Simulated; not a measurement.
# K4Zr2Se6, r2SCAN with spin-orbit coupling: a self-consistent calculation at fixed positions

Program: an electronic-structure code (development build), plane waves with its own PAW datasets. The cell is a known structure type with other elements put in, then strained and with its atoms displaced. It was generated, and needn't be a real material.

## Input

Lengths are in Å, energies in eV and positions fractional. Keys for the starting density, mixing and convergence are left out.

```yaml
crystal:
  lattice:
    - [7.56564, -0.046944, -0.011091]
    - [3.823527, -6.443863, 0.030536]
    - [2.567348, 0.025414, -7.382302]
  atoms:
    - { symbol: K, position: [0.992297, 0.00748, 0.005945] }
    - { symbol: K, position: [0.152412, 0.685602, 0.500779] }
    - { symbol: K, position: [0.838815, 0.317643, 0.502788] }
    - { symbol: Zr, position: [0.66662, 0.660942, 0.994038] }
    - { symbol: Zr, position: [0.33309, 0.335833, 0.001828] }
    - { symbol: K, position: [0.497294, 0.001911, 0.496721] }
    - { symbol: Se, position: [0.923962, 0.634317, 0.214317] }
    - { symbol: Se, position: [0.440327, 0.63766, 0.770776] }
    - { symbol: Se, position: [0.082342, 0.358503, 0.781564] }
    - { symbol: Se, position: [0.564651, 0.357954, 0.2291] }
    - { symbol: Se, position: [0.286296, 0.999578, 0.225192] }
    - { symbol: Se, position: [0.717742, 0.001366, 0.777399] }
kpoints:
  mp_grid: { grid: [3, 3, 3], shift: [0.0, 0.0, 0.5] }
magnetization:
  noncollinear: true
  spin_orbit: true
scf:
  occupations: { method: fermi_dirac }
hamiltonian:
  pseudopotentials: { kind: paw_fr }
  xc: r2scan
basis:
  ecutwfc: 500
```

## Result

- Free energy: -47414.7395 eV per cell, -3951.2283 eV per atom (its zero depends on the PAW datasets)
- Energy extrapolated to zero smearing: -47414.7393 eV per cell
- Valence electrons: 156
- k-points at the start of the run: 14
- Spin: spinor wavefunctions, with every site's spin moment under 0.01 μB

Electrons near each atom are the smooth valence density's integral over a sphere (radii in Å: K 1.40, Zr 1.40, Se 1.40). The spheres may overlap, only waves up to 11 Å⁻¹ are summed, and the values aren't ionic charges.

| Atom | Electrons |
|---|---|
| K 1 | 7.90 |
| K 2 | 7.87 |
| K 3 | 7.88 |
| Zr 4 | 9.52 |
| Zr 5 | 9.53 |
| K 6 | 7.87 |
| Se 7 | 15.05 |
| Se 8 | 15.04 |
| Se 9 | 15.06 |
| Se 10 | 15.04 |
| Se 11 | 15.05 |
| Se 12 | 15.05 |

Long-wave Fourier components of the smooth valence density, as its integral over the cell times exp(-iG·r), in electrons:

| h k l | d, Å | Re | Im |
|---|---|---|---|
| 0 0 1 | 7.378 | 19.8 | 0.02 |
| 0 1 0 | 6.420 | -9.47 | -1.27 |
| 1 1 0 | 6.283 | -8.60 | -0.01 |
| 1 0 0 | 6.200 | -8.87 | 0.45 |
| 1 1 1 | 5.642 | -9.09 | 0.40 |
| 1 0 1 | 5.624 | -5.70 | 0.44 |
| 0 1 -1 | 4.870 | -4.20 | 0.22 |
| 0 1 1 | 4.816 | -5.46 | -0.75 |
| 1 1 -1 | 4.226 | -0.96 | -0.05 |
| 1 0 -1 | 4.183 | 2.37 | 0.68 |
| 2 1 1 | 3.733 | -5.33 | -0.33 |
| 1 2 0 | 3.696 | 0.38 | 0.23 |
| 0 0 2 | 3.689 | -31.9 | -0.33 |
| 1 0 2 | 3.677 | 5.93 | -1.05 |

This state isn't known to be the ground state.
